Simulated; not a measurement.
# MoLuBa2O6, r2SCAN: a self-consistent calculation at fixed positions

Program: an electronic-structure code (development build), plane waves with its own PAW datasets. The cell is a known structure type with other elements put in, at an estimated volume. It was generated, and needn't be a real material.

## Input

Lengths are in Å, energies in eV and positions fractional. Keys for the starting density, mixing and convergence are left out.

```yaml
crystal:
  lattice:
    - [0.0, 4.17641102, 4.17641102]
    - [4.17641102, 0.0, 4.17641102]
    - [4.17641102, 4.17641102, 0.0]
  atoms:
    - { symbol: Mo, position: [0.0, 0.0, 0.0], spin: 1.0 }
    - { symbol: Lu, position: [0.5, 0.5, 0.5] }
    - { symbol: Ba, position: [0.25, 0.25, 0.25] }
    - { symbol: Ba, position: [0.75, 0.75, 0.75] }
    - { symbol: O, position: [0.763384038, 0.236615962, 0.236615962] }
    - { symbol: O, position: [0.236615962, 0.763384038, 0.763384038] }
    - { symbol: O, position: [0.236615962, 0.763384038, 0.236615962] }
    - { symbol: O, position: [0.763384038, 0.236615962, 0.763384038] }
    - { symbol: O, position: [0.236615962, 0.236615962, 0.763384038] }
    - { symbol: O, position: [0.763384038, 0.763384038, 0.236615962] }
kpoints:
  mp_grid: { grid: [4, 4, 4], shift: [0.0, 0.0, 0.0] }
magnetization:
  spin_polarized: true
scf:
  occupations: { method: fermi_dirac }
hamiltonian:
  pseudopotentials: { kind: paw }
  xc: r2scan
basis:
  ecutwfc: 500
```

## Result

- Free energy: -35067.0467 eV per cell, -3506.7047 eV per atom (its zero depends on the PAW datasets)
- Energy extrapolated to zero smearing: -35066.9981 eV per cell
- Valence electrons: 95
- k-points at the start of the run: 8
- Spin: collinear
- Total spin moment of the cell: about 1.0 μB

Electrons near each atom are the smooth valence density's integral over a sphere (radii in Å: Mo 1.40, Lu 1.40, Ba 1.40, O 0.95). The spheres may overlap, only waves up to 11 Å⁻¹ are summed, and the values aren't ionic charges. The spin moments are the program's own, from other spheres that don't overlap.

| Atom | Electrons | Spin moment, μB |
|---|---|---|
| Mo 1 | 13.30 | 0.53 |
| Lu 2 | 23.22 | 0.01 |
| Ba 3 | 7.35 | 0.01 |
| Ba 4 | 7.35 | 0.01 |
| O 5 | 5.75 | 0.00 |
| O 6 | 5.75 | 0.00 |
| O 7 | 5.75 | 0.00 |
| O 8 | 5.75 | 0.00 |
| O 9 | 5.75 | 0.00 |
| O 10 | 5.75 | 0.00 |

Long-wave Fourier components of the smooth valence density, as its integral over the cell times exp(-iG·r), in electrons:

| h k l | d, Å | Re | Im |
|---|---|---|---|
| 0 0 1 | 4.822 | -7.70 | 0.00 |
| 0 1 0 | 4.822 | -7.70 | 0.00 |
| 1 0 0 | 4.822 | -7.70 | 0.00 |
| 1 1 1 | 4.822 | -7.70 | 0.00 |
| 0 1 1 | 4.176 | 29.6 | 0.00 |
| 1 0 1 | 4.176 | 29.6 | 0.00 |
| 1 1 0 | 4.176 | 29.6 | 0.00 |
| 0 1 -1 | 2.953 | 22.3 | 0.00 |
| 1 0 -1 | 2.953 | 22.3 | 0.00 |
| 1 1 2 | 2.953 | 22.3 | 0.00 |
| 1 2 1 | 2.953 | 22.3 | 0.00 |
| 1 -1 0 | 2.953 | 22.3 | 0.00 |
| 2 1 1 | 2.953 | 22.3 | 0.00 |
| 0 1 2 | 2.518 | -9.91 | 0.00 |

This state isn't known to be the ground state.
